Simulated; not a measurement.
# In2LiRuV2Ga6, PBE: a self-consistent calculation at fixed positions

Program: an electronic-structure code (development build), plane waves with its own PAW datasets. The cell is a stack of two films. It was generated, and needn't be a real material.

## Input

Lengths are in Å, energies in eV and positions fractional. Keys for the starting density, mixing and convergence are left out.

```yaml
crystal:
  lattice:
    - [4.195057, -0.013023, 0.108127]
    - [-0.013023, 4.284107, -0.012005]
    - [0.292166, -0.032439, 11.082012]
  atoms:
    - { symbol: In, position: [0.827712, 0.238177, 0.229806] }
    - { symbol: In, position: [0.275287, 0.758356, 0.237411] }
    - { symbol: Li, position: [0.767531, 0.751544, 0.074003] }
    - { symbol: Ru, position: [0.342775, 0.237352, 0.076686] }
    - { symbol: V, position: [0.668518, 0.964756, 0.439102] }
    - { symbol: V, position: [0.69032, 0.989133, 0.730635] }
    - { symbol: Ga, position: [0.197008, 0.435222, 0.43409] }
    - { symbol: Ga, position: [0.203805, 0.529925, 0.749322] }
    - { symbol: Ga, position: [0.680207, 0.505394, 0.609374] }
    - { symbol: Ga, position: [0.745642, 0.474129, 0.887339] }
    - { symbol: Ga, position: [0.233658, 0.957978, 0.598279] }
    - { symbol: Ga, position: [0.241729, 0.951536, 0.90003] }
kpoints:
  mp_grid: { grid: [4, 4, 2], shift: [0.0, 0.0, 0.0] }
magnetization:
  spin_polarized: false
scf:
  occupations: { method: fermi_dirac, width: 0.0997 }
  lower_state_search: "off"
hamiltonian:
  pseudopotentials: { kind: paw }
  xc: pbe
basis:
  ecutwfc: 420
```

## Result

- Free energy: -45799.1462 eV per cell, -3816.5955 eV per atom (its zero depends on the PAW datasets)
- Energy extrapolated to zero smearing: -45798.9776 eV per cell
- Valence electrons: 149
- k-points at the start of the run: 20
- Spin: not polarised

Electrons near each atom are the smooth valence density's integral over a sphere (radii in Å: In 1.40, Li 1.40, Ru 1.40, V 1.40, Ga 1.40). The spheres may overlap, only waves up to 11 Å⁻¹ are summed, and the values aren't ionic charges.

| Atom | Electrons |
|---|---|
| In 1 | 11.72 |
| In 2 | 11.70 |
| Li 3 | 3.01 |
| Ru 4 | 15.15 |
| V 5 | 12.00 |
| V 6 | 12.31 |
| Ga 7 | 12.04 |
| Ga 8 | 12.37 |
| Ga 9 | 12.34 |
| Ga 10 | 12.13 |
| Ga 11 | 12.38 |
| Ga 12 | 12.24 |

Long-wave Fourier components of the smooth valence density, as its integral over the cell times exp(-iG·r), in electrons:

| h k l | d, Å | Re | Im |
|---|---|---|---|
| 0 0 1 | 11.071 | -6.17 | 13.0 |
| 0 0 2 | 5.535 | -6.97 | -4.21 |
| 0 1 0 | 4.284 | 1.61 | -4.81 |
| 1 0 0 | 4.191 | -8.99 | -11.7 |
| 0 1 -1 | 4.003 | 10.2 | -5.26 |
| 1 0 1 | 3.989 | -5.85 | -8.22 |
| 0 1 1 | 3.988 | -10.9 | -12.0 |
| 1 0 -1 | 3.853 | 4.65 | -3.77 |
| 0 0 3 | 3.690 | -7.95 | 2.93 |
| 1 0 2 | 3.428 | -9.59 | 1.97 |
| 0 1 -2 | 3.397 | 7.98 | -3.54 |
| 0 1 2 | 3.379 | -1.66 | -10.6 |
| 1 0 -2 | 3.260 | -3.83 | -12.2 |
| 1 -1 0 | 3.005 | -13.8 | -3.13 |

This state isn't known to be the ground state.
